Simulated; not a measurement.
# Ba2Al2Ge2H2Ca2Bi4, r2SCAN: a self-consistent calculation at fixed positions

Program: an electronic-structure code (development build), plane waves with its own PAW datasets. The cell is a stack of two films. It was generated, and needn't be a real material.

## Input

Lengths are in Å, energies in eV and positions fractional. Keys for the starting density, mixing and convergence are left out.

```yaml
crystal:
  lattice:
    - [4.47231, 0.077311, 0.000761]
    - [0.085558, 5.066305, 0.015707]
    - [0.00288, 0.053741, 17.041118]
  atoms:
    - { symbol: Ba, position: [0.078345, 0.435659, 0.106152] }
    - { symbol: Ba, position: [0.595891, 0.428696, 0.33479] }
    - { symbol: Al, position: [0.581105, 0.856722, 0.030103] }
    - { symbol: Al, position: [0.098534, 0.861688, 0.272085] }
    - { symbol: Ge, position: [0.595463, 0.958268, 0.18512] }
    - { symbol: Ge, position: [0.081191, 0.955525, 0.41392] }
    - { symbol: H, position: [0.549503, 0.551741, 0.047191] }
    - { symbol: H, position: [0.080422, 0.516291, 0.271451] }
    - { symbol: Ca, position: [0.315079, 0.074279, 0.552108] }
    - { symbol: Ca, position: [0.80032, 0.063705, 0.739211] }
    - { symbol: Bi, position: [0.303615, 0.542478, 0.716621] }
    - { symbol: Bi, position: [0.805496, 0.558535, 0.580366] }
    - { symbol: Bi, position: [0.329204, 0.109001, 0.899542] }
    - { symbol: Bi, position: [0.80349, 0.593789, 0.880673] }
kpoints:
  mp_grid: { grid: [4, 4, 1], shift: [0.5, 0.0, 0.5] }
magnetization:
  spin_polarized: false
scf:
  occupations: { method: cold, width: 0.1747 }
  lower_state_search: "off"
hamiltonian:
  pseudopotentials: { kind: paw }
  xc: r2scan
basis:
  ecutwfc: 500
```

## Result

- Free energy: -74940.3689 eV per cell, -5352.8835 eV per atom (its zero depends on the PAW datasets)
- Energy extrapolated to zero smearing: -74940.3562 eV per cell
- Valence electrons: 136
- k-points at the start of the run: 8
- Spin: not polarised

Electrons near each atom are the smooth valence density's integral over a sphere (radii in Å: Ba 1.40, Al 1.40, Ge 1.40, H 0.66, Ca 1.40, Bi 1.40). The spheres may overlap, only waves up to 11 Å⁻¹ are summed, and the values aren't ionic charges.

| Atom | Electrons |
|---|---|
| Ba 1 | 7.36 |
| Ba 2 | 7.37 |
| Al 3 | 2.10 |
| Al 4 | 2.09 |
| Ge 5 | 12.88 |
| Ge 6 | 12.87 |
| H 7 | 0.74 |
| H 8 | 0.69 |
| Ca 9 | 8.43 |
| Ca 10 | 8.36 |
| Bi 11 | 12.87 |
| Bi 12 | 12.88 |
| Bi 13 | 12.86 |
| Bi 14 | 12.82 |

Long-wave Fourier components of the smooth valence density, as its integral over the cell times exp(-iG·r), in electrons:

| h k l | d, Å | Re | Im |
|---|---|---|---|
| 0 0 1 | 17.041 | -3.70 | 14.2 |
| 0 0 2 | 8.520 | -7.08 | 3.56 |
| 0 0 3 | 5.680 | -11.7 | 8.39 |
| 0 1 0 | 5.064 | 3.02 | 4.07 |
| 0 1 1 | 4.862 | -0.57 | -19.2 |
| 0 1 -1 | 4.846 | -3.13 | 13.4 |
| 1 0 0 | 4.470 | -1.41 | 2.07 |
| 0 1 2 | 4.365 | 5.75 | 7.83 |
| 0 1 -2 | 4.341 | 1.36 | -11.2 |
| 1 0 1 | 4.324 | -7.69 | 5.77 |
| 1 0 -1 | 4.324 | -12.3 | 1.49 |
| 0 0 4 | 4.260 | -19.9 | 12.1 |
| 1 0 2 | 3.959 | 15.8 | 0.51 |
| 1 0 -2 | 3.958 | 4.89 | -13.8 |

This state isn't known to be the ground state.
